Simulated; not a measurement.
# Tl4Zr2SeS5, r2SCAN with spin-orbit coupling: a self-consistent calculation at fixed positions

Program: an electronic-structure code (development build), plane waves with its own PAW datasets. The cell is a crystal's, with a point defect. It was generated, and needn't be a real material.

## Input

Lengths are in Å, energies in eV and positions fractional. Keys for the starting density, mixing and convergence are left out.

```yaml
crystal:
  lattice:
    - [7.862762, 0.000724, 0.021033]
    - [0.000344, 3.921755, -0.085784]
    - [-1.300924, -0.232251, 10.20303]
  atoms:
    - { symbol: Tl, position: [0.045155, 0.240399, 0.663346] }
    - { symbol: Tl, position: [0.932381, 0.743384, 0.333302] }
    - { symbol: Tl, position: [0.742603, 0.228519, 0.002139] }
    - { symbol: Tl, position: [0.252816, 0.759888, 0.009378] }
    - { symbol: Zr, position: [0.406434, 0.24949, 0.331041] }
    - { symbol: Zr, position: [0.588755, 0.744829, 0.667065] }
    - { symbol: Se, position: [0.139367, 0.291508, 0.201022] }
    - { symbol: S, position: [0.861883, 0.757498, 0.80233] }
    - { symbol: S, position: [0.456215, 0.301443, 0.784021] }
    - { symbol: S, position: [0.534589, 0.763329, 0.215254] }
    - { symbol: S, position: [0.695988, 0.233105, 0.51436] }
    - { symbol: S, position: [0.300546, 0.757287, 0.491527] }
kpoints:
  mp_grid: { grid: [3, 5, 2], shift: [0.0, 0.0, 0.5] }
magnetization:
  noncollinear: true
  spin_orbit: true
scf:
  occupations: { method: fermi_dirac }
hamiltonian:
  pseudopotentials: { kind: paw_fr }
  xc: r2scan
total_charge: 1
basis:
  ecutwfc: 500
```

## Result

- Free energy: -64104.8876 eV per cell, -5342.0740 eV per atom (its zero depends on the PAW datasets)
- Energy extrapolated to zero smearing: -64104.8289 eV per cell
- Valence electrons: 121
- k-points at the start of the run: 15
- Spin: spinor wavefunctions, with every site's spin moment under 0.01 μB

Electrons near each atom are the smooth valence density's integral over a sphere (radii in Å: Tl 1.40, Zr 1.40, Se 1.40, S 1.32). The spheres may overlap, only waves up to 11 Å⁻¹ are summed, and the values aren't ionic charges.

| Atom | Electrons |
|---|---|
| Tl 1 | 11.13 |
| Tl 2 | 11.15 |
| Tl 3 | 11.14 |
| Tl 4 | 11.17 |
| Zr 5 | 9.95 |
| Zr 6 | 9.86 |
| Se 7 | 15.21 |
| S 8 | 5.32 |
| S 9 | 5.31 |
| S 10 | 5.35 |
| S 11 | 5.30 |
| S 12 | 5.28 |

Long-wave Fourier components of the smooth valence density, as its integral over the cell times exp(-iG·r), in electrons:

| h k l | d, Å | Re | Im |
|---|---|---|---|
| 0 0 1 | 10.199 | -1.31 | -10.2 |
| 1 0 0 | 7.802 | 2.58 | -6.55 |
| 1 0 -1 | 6.604 | 18.0 | 2.76 |
| 1 0 1 | 5.856 | -13.5 | -8.15 |
| 0 0 2 | 5.099 | -13.0 | -7.31 |
| 1 0 -2 | 4.534 | -1.56 | 8.91 |
| 1 0 2 | 4.045 | -10.9 | 1.98 |
| 0 1 0 | 3.919 | -1.75 | -8.18 |
| 2 0 0 | 3.901 | -0.54 | -6.89 |
| 2 0 -1 | 3.804 | -23.1 | -7.19 |
| 0 1 -1 | 3.714 | 5.12 | -4.50 |
| 0 1 1 | 3.605 | -5.04 | -0.08 |
| 1 -1 0 | 3.510 | 2.70 | 8.85 |
| 2 0 1 | 3.502 | -16.5 | -0.24 |

This state isn't known to be the ground state.
